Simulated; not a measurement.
# ScBi, a composed functional: a self-consistent calculation at fixed positions

Program: an electronic-structure code (development build), plane waves with its own PAW datasets. The cell is a known structure type with other elements put in, at an estimated volume. It was generated, and needn't be a real material.

## Input

Lengths are in Å, energies in eV and positions fractional. Keys for the starting density, mixing and convergence are left out.

```yaml
crystal:
  lattice:
    - [0.0, 2.976611, 2.976611]
    - [2.976611, 0.0, 2.976611]
    - [2.976611, 2.976611, 0.0]
  atoms:
    - { symbol: Sc, position: [0.0, 0.0, 0.0] }
    - { symbol: Bi, position: [0.5, 0.5, 0.5] }
kpoints:
  mp_grid: { grid: [3, 3, 3], shift: [0, 0, 0] }
magnetization:
  spin_polarized: false
scf:
  occupations: { method: fermi_dirac }
hamiltonian:
  pseudopotentials: { kind: paw }
  xc:
    exchange: pbe
    correlation: pbe
    exx: { coeff: 0.263, omega: 0.232 }
basis:
  ecutwfc: 420
```

## Result

The hybrid ran on the mesh above. Its free energy and density were then corrected to a 5×5×5 mesh, by adding the change that a PBE run showed between the two meshes.

- Free energy: -14538.1085 eV per cell, -7269.0543 eV per atom (its zero depends on the PAW datasets)
- Valence electrons: 26
- k-points at the start of the run: 4
- Spin: not polarised

Electrons near each atom are the smooth valence density's integral over a sphere (radii in Å: Sc 1.40, Bi 1.40). The spheres may overlap, only waves up to 11 Å⁻¹ are summed, and the values aren't ionic charges.

| Atom | Electrons |
|---|---|
| Sc 1 | 9.38 |
| Bi 2 | 13.13 |

Long-wave Fourier components of the smooth valence density, as its integral over the cell times exp(-iG·r), in electrons:

| h k l | d, Å | Re | Im |
|---|---|---|---|
| 0 0 1 | 3.437 | -2.19 | 0.00 |
| 0 1 0 | 3.437 | -2.19 | 0.00 |
| 1 0 0 | 3.437 | -2.19 | 0.00 |
| 1 1 1 | 3.437 | -2.19 | 0.00 |
| 0 1 1 | 2.977 | 14.0 | 0.00 |
| 1 0 1 | 2.977 | 14.0 | 0.00 |
| 1 1 0 | 2.977 | 14.0 | 0.00 |
| 1 2 1 | 2.105 | 9.08 | 0.00 |
| 2 1 1 | 2.105 | 9.08 | 0.00 |
| 0 1 -1 | 2.105 | 9.08 | 0.00 |
| 1 0 -1 | 2.105 | 9.08 | 0.00 |
| 1 1 2 | 2.105 | 9.08 | 0.00 |
| 1 -1 0 | 2.105 | 9.08 | 0.00 |
| 0 1 2 | 1.795 | 0.06 | 0.00 |

This state isn't known to be the ground state.
